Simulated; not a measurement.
# RuCl, a composed functional: a self-consistent calculation at fixed positions

Program: an electronic-structure code (development build), plane waves with its own PAW datasets. The cell is a known structure type with other elements put in, at an estimated volume. It was generated, and needn't be a real material.

## Input

Lengths are in Å, energies in eV and positions fractional. Keys for the starting density, mixing and convergence are left out.

```yaml
crystal:
  lattice:
    - [4.008021, 0.0, 0.0]
    - [0.0, 4.008021, 0.0]
    - [0.0, 0.0, 4.008021]
  atoms:
    - { symbol: Ru, position: [0.0, 0.0, 0.0] }
    - { symbol: Cl, position: [0.5, 0.5, 0.5] }
kpoints:
  mp_grid: { grid: [5, 5, 5], shift: [0.0, 0.0, 0.0] }
magnetization:
  spin_polarized: false
scf:
  occupations: { method: fermi_dirac, width: 0.1048 }
  lower_state_search: "off"
hamiltonian:
  pseudopotentials: { kind: paw }
  xc: { exchange: slater, correlation: lda }
basis:
  ecutwfc: 420
```

## Result

- Free energy: -6796.2233 eV per cell, -3398.1116 eV per atom (its zero depends on the PAW datasets)
- Energy extrapolated to zero smearing: -6796.0188 eV per cell
- Valence electrons: 23
- k-points at the start of the run: 10
- Spin: not polarised

Electrons near each atom are the smooth valence density's integral over a sphere (radii in Å: Ru 1.40, Cl 1.28). The spheres may overlap, only waves up to 11 Å⁻¹ are summed, and the values aren't ionic charges.

| Atom | Electrons |
|---|---|
| Ru 1 | 14.30 |
| Cl 2 | 5.95 |

Long-wave Fourier components of the smooth valence density, as its integral over the cell times exp(-iG·r), in electrons:

| h k l | d, Å | Re | Im |
|---|---|---|---|
| 0 0 1 | 4.008 | 6.96 | 0.00 |
| 0 1 0 | 4.008 | 6.96 | 0.00 |
| 1 0 0 | 4.008 | 6.96 | 0.00 |
| 0 1 1 | 2.834 | 12.3 | 0.00 |
| 0 1 -1 | 2.834 | 12.3 | 0.00 |
| 1 0 1 | 2.834 | 12.3 | 0.00 |
| 1 0 -1 | 2.834 | 12.3 | 0.00 |
| 1 1 0 | 2.834 | 12.3 | 0.00 |
| 1 -1 0 | 2.834 | 12.3 | 0.00 |
| 1 1 1 | 2.314 | 5.27 | 0.00 |
| 1 1 -1 | 2.314 | 5.27 | 0.00 |
| 1 -1 1 | 2.314 | 5.27 | 0.00 |
| 1 -1 -1 | 2.314 | 5.27 | 0.00 |
| 0 0 2 | 2.004 | 7.33 | 0.00 |

This state isn't known to be the ground state.
